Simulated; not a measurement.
# Cu4Si2, PBE: a self-consistent calculation at fixed positions

Program: an electronic-structure code (development build), plane waves with its own PAW datasets. The cell is a known structure type with other elements put in, at an estimated volume. It was generated, and needn't be a real material.

## Input

Lengths are in Å, energies in eV and positions fractional. Keys for the starting density, mixing and convergence are left out.

```yaml
crystal:
  lattice:
    - [2.006164, 3.474776, 0.0]
    - [-2.006164, 3.474776, 0.0]
    - [0.0, 0.0, 4.889205]
  atoms:
    - { symbol: Cu, position: [0.3333, 0.3334, 0.25] }
    - { symbol: Cu, position: [0.6666, 0.6667, 0.75] }
    - { symbol: Cu, position: [0.0, 0.0, 0.0] }
    - { symbol: Cu, position: [0.0, 0.0, 0.5] }
    - { symbol: Si, position: [0.3333, 0.3334, 0.75] }
    - { symbol: Si, position: [0.6666, 0.6667, 0.25] }
kpoints:
  mp_grid: { grid: [5, 5, 4], shift: [0.0, 0.0, 0.5] }
magnetization:
  spin_polarized: false
scf:
  occupations: { method: fermi_dirac }
  lower_state_search: "off"
hamiltonian:
  pseudopotentials: { kind: paw }
  xc: pbe
basis:
  ecutwfc: 420
```

## Result

- Free energy: -27771.3011 eV per cell, -4628.5502 eV per atom (its zero depends on the PAW datasets)
- Energy extrapolated to zero smearing: -27771.2584 eV per cell
- Valence electrons: 84
- k-points at the start of the run: 18
- Spin: not polarised

Electrons near each atom are the smooth valence density's integral over a sphere (radii in Å: Cu 1.40, Si 1.40). The spheres may overlap, only waves up to 11 Å⁻¹ are summed, and the values aren't ionic charges.

| Atom | Electrons |
|---|---|
| Cu 1 | 19.19 |
| Cu 2 | 19.19 |
| Cu 3 | 18.97 |
| Cu 4 | 18.97 |
| Si 5 | 3.82 |
| Si 6 | 3.82 |

Long-wave Fourier components of the smooth valence density, as the integral over the cell of the density times exp(-iG·r), in electrons:

| h k l | d, Å | Re | Im |
|---|---|---|---|
| 0 1 0 | 3.475 | 13.9 | 0.01 |
| 1 0 0 | 3.475 | 13.9 | -0.01 |
| 1 1 0 | 3.475 | 13.9 | 0.00 |
| 0 1 1 | 2.832 | -23.0 | 0.01 |
| 0 1 -1 | 2.832 | 23.0 | -0.01 |
| 1 0 1 | 2.832 | -23.0 | -0.01 |
| 1 0 -1 | 2.832 | 23.0 | 0.01 |
| 1 1 1 | 2.832 | 23.0 | 0.00 |
| 1 1 -1 | 2.832 | -23.0 | 0.00 |
| 0 0 2 | 2.445 | -0.94 | 0.00 |
| 1 -1 0 | 2.006 | 45.4 | 0.01 |
| 1 2 0 | 2.006 | 45.4 | -0.01 |
| 2 1 0 | 2.006 | 45.4 | 0.01 |
| 0 1 2 | 1.999 | 34.0 | 0.00 |

This state isn't known to be the ground state.
